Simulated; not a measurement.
# Fe2B2K, a composed functional: a self-consistent calculation at fixed positions

Program: an electronic-structure code (development build), plane waves with its own PAW datasets. The cell is a known structure type with other elements put in, at an estimated volume. It was generated, and needn't be a real material.

## Input

Lengths are in Å, energies in eV and positions fractional. Keys for the starting density, mixing and convergence are left out.

```yaml
crystal:
  lattice:
    - [0.0, 3.681766, 0.0]
    - [3.681766, 0.0, 0.0]
    - [1.840883, 1.840883, -4.918852]
  atoms:
    - { symbol: Fe, position: [0.75, 0.25, 0.5] }
    - { symbol: Fe, position: [0.25, 0.75, 0.5] }
    - { symbol: B, position: [0.375, 0.375, 0.25] }
    - { symbol: B, position: [0.625, 0.625, 0.75] }
    - { symbol: K, position: [0.0, 0.0, 0.0] }
kpoints:
  mp_grid: { grid: [3, 3, 2], shift: [0, 0, 0] }
magnetization:
  spin_polarized: false
scf:
  occupations: { method: fermi_dirac }
hamiltonian:
  pseudopotentials: { kind: paw }
  xc:
    exchange: pbe
    correlation: pbe
    exx: { coeff: 0.409, omega: 0.156 }
basis:
  ecutwfc: 420
```

## Result

The hybrid ran on the mesh above. Its free energy and density were then corrected to a 5×5×4 mesh, by adding the change that a PBE run showed between the two meshes.

- Free energy: -10799.0038 eV per cell, -2159.8008 eV per atom (its zero depends on the PAW datasets)
- Valence electrons: 47
- k-points at the start of the run: 8
- Spin: not polarised

Electrons near each atom are the smooth valence density's integral over a sphere (radii in Å: Fe 1.40, B 1.15, K 1.40). The spheres may overlap, only waves up to 11 Å⁻¹ are summed, and the values aren't ionic charges.

| Atom | Electrons |
|---|---|
| Fe 1 | 15.88 |
| Fe 2 | 15.88 |
| B 3 | 2.60 |
| B 4 | 2.60 |
| K 5 | 8.07 |

Long-wave Fourier components of the smooth valence density, as its integral over the cell times exp(-iG·r), in electrons:

| h k l | d, Å | Re | Im |
|---|---|---|---|
| 0 0 1 | 4.919 | -20.9 | 0.00 |
| 0 1 0 | 3.448 | 3.44 | 0.00 |
| 0 1 1 | 3.448 | 3.29 | 0.00 |
| 1 0 0 | 3.448 | 3.44 | 0.00 |
| 1 0 1 | 3.448 | 3.29 | 0.00 |
| 1 1 1 | 2.603 | -14.5 | 0.00 |
| 1 -1 0 | 2.603 | -14.4 | 0.00 |
| 0 0 2 | 2.459 | 22.3 | 0.00 |
| 0 1 2 | 2.449 | 5.43 | 0.00 |
| 0 1 -1 | 2.449 | 5.34 | 0.00 |
| 1 0 2 | 2.449 | 5.43 | 0.00 |
| 1 0 -1 | 2.449 | 5.34 | 0.00 |
| 1 1 0 | 2.301 | 22.6 | 0.00 |
| 1 1 2 | 2.301 | 22.7 | 0.00 |

A later search on this cell and these settings reached a state 46 meV per atom lower, so the state above isn't the ground state.
